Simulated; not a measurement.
# SH2, PBE: a self-consistent calculation at fixed positions

Program: an electronic-structure code (development build), plane waves with its own PAW datasets. The system is an isolated atom, molecule or cluster in a periodic box.

## Input

Lengths are in Å, energies in eV and positions fractional. Keys for the starting density, mixing and convergence are left out.

```yaml
crystal:
  lattice:
    - [9.703083, 0.0, 0.0]
    - [0.0, 10.013539, 0.0]
    - [0.0, 0.0, 9.318136]
  atoms:
    - { symbol: S, position: [0.457714824, 0.467081244, 0.446489075] }
    - { symbol: H, position: [0.42877566, 0.58451795, 0.553510925] }
    - { symbol: H, position: [0.57122434, 0.41548205, 0.522753412] }
kpoints:
  mp_grid: { grid: [1, 1, 1], shift: [0.0, 0.0, 0.0] }
magnetization:
  spin_polarized: false
scf:
  occupations: { method: gaussian, width: 0.0333 }
  lower_state_search: "off"
hamiltonian:
  pseudopotentials: { kind: paw }
  xc: pbe
basis:
  ecutwfc: 420
```

## Result

- Free energy: -933.6360 eV per cell, -311.2120 eV per atom (its zero depends on the PAW datasets)
- Energy extrapolated to zero smearing: -933.6360 eV per cell
- Valence electrons: 8
- k-points at the start of the run: 1
- Spin: not polarised

Electrons near each atom are the smooth valence density's integral over a sphere (radii in Å: S 1.32, H 0.66). The spheres may overlap, only waves up to 11 Å⁻¹ are summed, and the values aren't ionic charges.

| Atom | Electrons |
|---|---|
| S 1 | 5.36 |
| H 2 | 0.58 |
| H 3 | 0.70 |

Long-wave Fourier components of the smooth valence density, as its integral over the cell times exp(-iG·r), in electrons:

| h k l | d, Å | Re | Im |
|---|---|---|---|
| 0 1 0 | 10.014 | -7.10 | -1.17 |
| 1 0 0 | 9.703 | -7.04 | -1.49 |
| 0 0 1 | 9.318 | -6.99 | -1.45 |
| 1 1 0 | 6.968 | 6.25 | 2.35 |
| 1 -1 0 | 6.968 | 6.27 | 0.32 |
| 0 1 1 | 6.822 | 5.83 | 2.38 |
| 0 1 -1 | 6.822 | 6.57 | -0.31 |
| 1 0 1 | 6.721 | 5.82 | 2.59 |
| 1 0 -1 | 6.721 | 6.49 | -0.02 |
| 1 1 1 | 5.580 | -4.85 | -3.11 |
| 1 1 -1 | 5.580 | -6.11 | -1.00 |
| 1 -1 1 | 5.580 | -5.48 | -1.61 |
| 1 -1 -1 | 5.580 | -5.44 | 1.13 |
| 0 2 0 | 5.007 | 4.92 | 1.81 |

This state isn't known to be the ground state.
